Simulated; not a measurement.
# Rh4Lu4Si4, a composed functional: a self-consistent calculation at fixed positions

Program: an electronic-structure code (development build), plane waves with its own PAW datasets. The cell matches entry 1521567 of the Crystallography Open Database, at 1.046 times its volume per atom.

## Input

Lengths are in Å, energies in eV and positions fractional. Keys for the starting density, mixing and convergence are left out.

```yaml
crystal:
  lattice:
    - [6.79213485, 0.0, 0.0]
    - [0.0, 4.20866703, 0.0]
    - [0.0, 0.0, 7.4763224]
  atoms:
    - { symbol: Rh, position: [0.165, 0.25, 0.564] }
    - { symbol: Rh, position: [0.335, 0.75, 0.064] }
    - { symbol: Rh, position: [0.665, 0.25, 0.936] }
    - { symbol: Rh, position: [0.835, 0.75, 0.436] }
    - { symbol: Lu, position: [0.506, 0.25, 0.308] }
    - { symbol: Lu, position: [0.994, 0.75, 0.808] }
    - { symbol: Lu, position: [0.006, 0.25, 0.192] }
    - { symbol: Lu, position: [0.494, 0.75, 0.692] }
    - { symbol: Si, position: [0.789, 0.25, 0.601] }
    - { symbol: Si, position: [0.711, 0.75, 0.101] }
    - { symbol: Si, position: [0.289, 0.25, 0.899] }
    - { symbol: Si, position: [0.211, 0.75, 0.399] }
kpoints:
  mp_grid: { grid: [3, 4, 3], shift: [0.0, 0.5, 0.0] }
magnetization:
  spin_polarized: false
scf:
  occupations: { method: fermi_dirac }
  lower_state_search: "off"
hamiltonian:
  pseudopotentials: { kind: paw }
  xc: { exchange: r2scan, correlation: pbesol }
basis:
  ecutwfc: 500
```

## Result

- Free energy: -87292.6081 eV per cell, -7274.3840 eV per atom (its zero depends on the PAW datasets)
- Energy extrapolated to zero smearing: -87292.5175 eV per cell
- Valence electrons: 184
- k-points at the start of the run: 8
- Spin: not polarised

Electrons near each atom are the smooth valence density's integral over a sphere (radii in Å: Rh 1.40, Lu 1.40, Si 1.40). The spheres may overlap, only waves up to 11 Å⁻¹ are summed, and the values aren't ionic charges.

| Atom | Electrons |
|---|---|
| Rh 1 | 16.44 |
| Rh 2 | 16.44 |
| Rh 3 | 16.44 |
| Rh 4 | 16.44 |
| Lu 5 | 22.89 |
| Lu 6 | 22.89 |
| Lu 7 | 22.89 |
| Lu 8 | 22.89 |
| Si 9 | 3.61 |
| Si 10 | 3.61 |
| Si 11 | 3.61 |
| Si 12 | 3.61 |

Long-wave Fourier components of the smooth valence density, as its integral over the cell times exp(-iG·r), in electrons:

| h k l | d, Å | Re | Im |
|---|---|---|---|
| 1 0 1 | 5.027 | 1.60 | 0.00 |
| 1 0 -1 | 5.027 | 1.60 | 0.00 |
| 0 0 2 | 3.738 | -20.4 | 0.00 |
| 0 1 1 | 3.667 | -47.6 | 0.00 |
| 0 1 -1 | 3.667 | 47.6 | 0.00 |
| 2 0 0 | 3.396 | 45.0 | 0.00 |
| 1 0 2 | 3.275 | -25.3 | 0.00 |
| 1 0 -2 | 3.275 | 25.3 | 0.00 |
| 1 1 1 | 3.227 | 31.1 | 0.00 |
| 1 1 -1 | 3.227 | 31.1 | 0.00 |
| 1 -1 1 | 3.227 | -31.1 | 0.00 |
| 1 -1 -1 | 3.227 | -31.1 | 0.00 |
| 2 0 1 | 3.092 | 8.83 | 0.00 |
| 2 0 -1 | 3.092 | -8.83 | 0.00 |

This state isn't known to be the ground state.
